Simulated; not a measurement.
# AgIr, a composed functional: a self-consistent calculation at fixed positions

Program: an electronic-structure code (development build), plane waves with its own PAW datasets. The cell is a known structure type with other elements put in, at an estimated volume. It was generated, and needn't be a real material.

## Input

Lengths are in Å, energies in eV and positions fractional. Keys for the starting density, mixing and convergence are left out.

```yaml
crystal:
  lattice:
    - [0.0, 2.3968113, 2.3968113]
    - [2.3968113, 0.0, 2.3968113]
    - [2.3968113, 2.3968113, 0.0]
  atoms:
    - { symbol: Ag, position: [0.0, 0.0, 0.0] }
    - { symbol: Ir, position: [0.5, 0.5, 0.5], spin: 1.0 }
kpoints:
  mp_grid: { grid: [6, 6, 6], shift: [0, 0, 0] }
magnetization:
  spin_polarized: true
scf:
  occupations: { method: fermi_dirac, width: 0.0147 }
hamiltonian:
  pseudopotentials: { kind: paw }
  xc:
    exchange: pbe
    correlation: pbe
    exx: { coeff: 0.37, omega: 0.203 }
basis:
  ecutwfc: 420
```

## Result

- Free energy: -19528.3130 eV per cell, -9764.1565 eV per atom (its zero depends on the PAW datasets)
- Energy extrapolated to zero smearing: -19528.3130 eV per cell
- Valence electrons: 36
- k-points at the start of the run: 16
- Spin: collinear
- Total spin moment of the cell: about 0.0 μB

Electrons near each atom are the smooth valence density's integral over a sphere (radii in Å: Ag 1.40, Ir 1.40). The spheres may overlap, only waves up to 11 Å⁻¹ are summed, and the values aren't ionic charges. The spin moments are the program's own, from other spheres that don't overlap.

| Atom | Electrons | Spin moment, μB |
|---|---|---|
| Ag 1 | 19.16 | 0.01 |
| Ir 2 | 16.54 | 0.02 |

Long-wave Fourier components of the smooth valence density, as its integral over the cell times exp(-iG·r), in electrons:

| h k l | d, Å | Re | Im |
|---|---|---|---|
| 0 0 1 | 2.768 | 2.64 | 0.00 |
| 0 1 0 | 2.768 | 2.64 | 0.00 |
| 1 0 0 | 2.768 | 2.64 | 0.00 |
| 1 1 1 | 2.768 | 2.64 | 0.00 |
| 0 1 1 | 2.397 | 18.0 | 0.00 |
| 1 0 1 | 2.397 | 18.0 | 0.00 |
| 1 1 0 | 2.397 | 18.0 | 0.00 |
| 0 1 -1 | 1.695 | 10.5 | 0.00 |
| 1 0 -1 | 1.695 | 10.5 | 0.00 |
| 1 1 2 | 1.695 | 10.5 | 0.00 |
| 1 2 1 | 1.695 | 10.5 | 0.00 |
| 1 -1 0 | 1.695 | 10.5 | 0.00 |
| 2 1 1 | 1.695 | 10.5 | 0.00 |
| 0 1 2 | 1.445 | 2.06 | 0.00 |

This state isn't known to be the ground state.
